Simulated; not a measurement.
# Na4P6, PBE: a self-consistent calculation at fixed positions

Program: an electronic-structure code (development build), plane waves with its own PAW datasets. The cell is a known structure type with other elements put in, then strained and with its atoms displaced. It was generated, and needn't be a real material.

## Input

Lengths are in Å, energies in eV and positions fractional. Keys for the starting density, mixing and convergence are left out.

```yaml
crystal:
  lattice:
    - [-4.429815, -0.014784, 4.169595]
    - [4.420217, -0.099124, 4.159453]
    - [-0.068228, 6.609217, 4.074012]
  atoms:
    - { symbol: Na, position: [0.750615, 0.250206, 0.511309] }
    - { symbol: Na, position: [0.249816, 0.748459, 0.503281] }
    - { symbol: P, position: [0.122064, 0.119526, 0.147501] }
    - { symbol: P, position: [0.25745, 0.249011, 0.877101] }
    - { symbol: P, position: [0.876932, 0.885783, 0.855294] }
    - { symbol: P, position: [0.740934, 0.73857, 0.140878] }
    - { symbol: P, position: [0.842014, 0.849738, 0.296337] }
    - { symbol: P, position: [0.148358, 0.148217, 0.708384] }
    - { symbol: Na, position: [0.710293, 0.282974, 0.997142] }
    - { symbol: Na, position: [0.285289, 0.697612, 0.010182] }
kpoints:
  mp_grid: { grid: [3, 3, 3], shift: [0.5, 0.0, 0.0] }
magnetization:
  spin_polarized: false
scf:
  occupations: { method: fermi_dirac }
  lower_state_search: "off"
hamiltonian:
  pseudopotentials: { kind: paw }
  xc: pbe
basis:
  ecutwfc: 420
```

## Result

- Free energy: -10477.3095 eV per cell, -1047.7309 eV per atom (its zero depends on the PAW datasets)
- Energy extrapolated to zero smearing: -10477.2961 eV per cell
- Valence electrons: 66
- k-points at the start of the run: 14
- Spin: not polarised

Electrons near each atom are the smooth valence density's integral over a sphere (radii in Å: Na 1.40, P 1.39). The spheres may overlap, only waves up to 11 Å⁻¹ are summed, and the values aren't ionic charges.

| Atom | Electrons |
|---|---|
| Na 1 | 8.15 |
| Na 2 | 8.14 |
| P 3 | 5.50 |
| P 4 | 5.59 |
| P 5 | 5.42 |
| P 6 | 5.55 |
| P 7 | 5.45 |
| P 8 | 5.39 |
| Na 9 | 8.17 |
| Na 10 | 8.16 |

Long-wave Fourier components of the smooth valence density, as its integral over the cell times exp(-iG·r), in electrons:

| h k l | d, Å | Re | Im |
|---|---|---|---|
| 0 0 1 | 6.663 | 8.27 | 0.06 |
| 0 1 0 | 5.583 | 5.55 | -0.34 |
| 1 0 0 | 5.540 | 5.63 | 0.12 |
| 1 0 1 | 5.511 | 4.33 | -0.14 |
| 0 1 1 | 5.446 | 6.19 | -0.27 |
| 1 -1 0 | 4.424 | -9.05 | 0.77 |
| 1 1 1 | 4.163 | -3.17 | 1.68 |
| 1 -1 1 | 3.719 | 7.29 | -0.18 |
| 1 -1 -1 | 3.654 | 6.51 | 1.00 |
| 0 1 -1 | 3.639 | -8.21 | -0.91 |
| 1 0 -1 | 3.597 | -6.02 | -0.50 |
| 1 1 0 | 3.575 | 21.5 | 0.83 |
| 1 0 2 | 3.574 | -7.50 | -0.45 |
| 0 1 2 | 3.527 | -7.06 | -0.10 |

This state isn't known to be the ground state.
